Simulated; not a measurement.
# Hf2TeAg, r2SCAN: a self-consistent calculation at fixed positions

Program: an electronic-structure code (development build), plane waves with its own PAW datasets. The system is an isolated atom, molecule or cluster in a periodic box.

## Input

Lengths are in Å, energies in eV and positions fractional. Keys for the starting density, mixing and convergence are left out.

```yaml
crystal:
  lattice:
    - [12.958915, 0.0, 0.0]
    - [0.0, 13.244732, 0.0]
    - [0.0, 0.0, 13.659031]
  atoms:
    - { symbol: Hf, position: [0.495276987, 0.580581226, 0.389028506] }
    - { symbol: Te, position: [0.41004608, 0.437614645, 0.508916941] }
    - { symbol: Hf, position: [0.58995392, 0.401197446, 0.609674764] }
    - { symbol: Ag, position: [0.444274495, 0.598802554, 0.610971494] }
kpoints:
  mp_grid: { grid: [1, 1, 1], shift: [0.0, 0.0, 0.0] }
magnetization:
  spin_polarized: true
scf:
  occupations: { method: cold, width: 0.0482 }
hamiltonian:
  pseudopotentials: { kind: paw }
  xc: r2scan
basis:
  ecutwfc: 500
```

## Result

- Free energy: -46054.0911 eV per cell, -11513.5228 eV per atom (its zero depends on the PAW datasets)
- Energy extrapolated to zero smearing: -46054.0911 eV per cell
- Valence electrons: 87
- k-points at the start of the run: 1
- Spin: collinear
- Total spin moment of the cell: about 1.0 μB

Electrons near each atom are the smooth valence density's integral over a sphere (radii in Å: Hf 1.40, Te 1.40, Ag 1.40). The spheres may overlap, only waves up to 11 Å⁻¹ are summed, and the values aren't ionic charges. The spin moments are the program's own, from other spheres that don't overlap.

| Atom | Electrons | Spin moment, μB |
|---|---|---|
| Hf 1 | 23.73 | 0.58 |
| Te 2 | 14.29 | 0.04 |
| Hf 3 | 23.70 | -0.41 |
| Ag 4 | 17.99 | 0.05 |

Long-wave Fourier components of the smooth valence density, as its integral over the cell times exp(-iG·r), in electrons:

| h k l | d, Å | Re | Im |
|---|---|---|---|
| 0 0 1 | 13.659 | -68.8 | 12.7 |
| 0 1 0 | 13.245 | -72.0 | 2.38 |
| 1 0 0 | 12.959 | -77.0 | -1.89 |
| 0 1 1 | 9.508 | 67.5 | -9.60 |
| 0 1 -1 | 9.508 | 47.0 | 8.66 |
| 1 0 1 | 9.401 | 56.3 | -5.93 |
| 1 0 -1 | 9.401 | 65.1 | 12.3 |
| 1 1 0 | 9.263 | 72.4 | -2.44 |
| 1 -1 0 | 9.263 | 55.4 | 7.26 |
| 1 1 1 | 7.666 | -61.8 | 12.1 |
| 1 1 -1 | 7.666 | -50.8 | -13.7 |
| 1 -1 1 | 7.666 | -32.5 | -6.17 |
| 1 -1 -1 | 7.666 | -57.2 | -5.78 |
| 0 0 2 | 6.830 | 26.1 | -18.6 |

This state isn't known to be the ground state.
